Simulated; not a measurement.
# Nd4Ga4O8, r2SCAN: a self-consistent calculation at fixed positions

Program: an electronic-structure code (development build), plane waves with its own PAW datasets. The cell is a known structure type with other elements put in, then strained and with its atoms displaced. It was generated, and needn't be a real material.

## Input

Lengths are in Å, energies in eV and positions fractional. Keys for the starting density, mixing and convergence are left out.

```yaml
crystal:
  lattice:
    - [5.91526, -0.016197, -0.034563]
    - [-0.020815, 7.6035, -0.023779]
    - [-0.033985, -0.018194, 5.737247]
  atoms:
    - { symbol: Nd, position: [0.453002, 0.125789, 0.515965] }
    - { symbol: Nd, position: [0.546759, 0.878799, 0.971435] }
    - { symbol: Nd, position: [0.086506, 0.614848, 0.021815] }
    - { symbol: Nd, position: [0.955779, 0.364705, 0.516817] }
    - { symbol: Ga, position: [0.040391, 0.139078, 0.014449] }
    - { symbol: Ga, position: [0.94138, 0.856304, 0.488794] }
    - { symbol: Ga, position: [0.429453, 0.624361, 0.505798] }
    - { symbol: Ga, position: [0.595989, 0.364387, 0.993923] }
    - { symbol: O, position: [0.359819, 0.198088, 0.94841] }
    - { symbol: O, position: [0.628194, 0.823523, 0.417938] }
    - { symbol: O, position: [0.116861, 0.668838, 0.41455] }
    - { symbol: O, position: [0.87114, 0.32595, 0.900307] }
    - { symbol: O, position: [0.032952, 0.07265, 0.296971] }
    - { symbol: O, position: [0.929166, 0.913409, 0.822824] }
    - { symbol: O, position: [0.474295, 0.575231, 0.837841] }
    - { symbol: O, position: [0.559156, 0.418076, 0.326751] }
kpoints:
  mp_grid: { grid: [3, 3, 3], shift: [0.0, 0.5, 0.0] }
magnetization:
  spin_polarized: false
scf:
  occupations: { method: fermi_dirac }
  lower_state_search: standard
hamiltonian:
  pseudopotentials: { kind: paw }
  xc: r2scan
basis:
  ecutwfc: 500
```

## Result

- Free energy: -49086.2428 eV per cell, -3067.8902 eV per atom (its zero depends on the PAW datasets)
- Energy extrapolated to zero smearing: -49085.6319 eV per cell
- Valence electrons: 156
- k-points at the start of the run: 14
- Spin: not polarised

Electrons near each atom are the smooth valence density's integral over a sphere (radii in Å: Nd 1.40, Ga 1.40, O 0.95). The spheres may overlap, only waves up to 11 Å⁻¹ are summed, and the values aren't ionic charges.

| Atom | Electrons |
|---|---|
| Nd 1 | 11.61 |
| Nd 2 | 11.62 |
| Nd 3 | 11.65 |
| Nd 4 | 11.66 |
| Ga 5 | 13.18 |
| Ga 6 | 12.77 |
| Ga 7 | 12.51 |
| Ga 8 | 13.13 |
| O 9 | 5.70 |
| O 10 | 5.70 |
| O 11 | 5.79 |
| O 12 | 5.86 |
| O 13 | 5.78 |
| O 14 | 5.66 |
| O 15 | 5.71 |
| O 16 | 5.67 |

Long-wave Fourier components of the smooth valence density, as its integral over the cell times exp(-iG·r), in electrons:

| h k l | d, Å | Re | Im |
|---|---|---|---|
| 0 1 0 | 7.603 | -2.15 | -1.87 |
| 1 0 0 | 5.915 | 1.24 | 2.46 |
| 0 0 1 | 5.737 | 1.09 | 0.69 |
| 1 -1 0 | 4.681 | 8.28 | 3.80 |
| 1 1 0 | 4.656 | 14.4 | 1.17 |
| 0 1 -1 | 4.594 | -0.77 | -17.1 |
| 0 1 1 | 4.566 | 1.15 | -17.9 |
| 1 0 -1 | 4.143 | 2.59 | 5.80 |
| 1 0 1 | 4.094 | -2.53 | -3.65 |
| 0 2 0 | 3.802 | -6.68 | 1.36 |
| 1 1 -1 | 3.639 | 1.69 | -6.08 |
| 1 -1 -1 | 3.637 | 1.90 | -1.04 |
| 1 -1 1 | 3.617 | -4.59 | -4.79 |
| 1 1 1 | 3.592 | 4.12 | -10.7 |

This state isn't known to be the ground state.
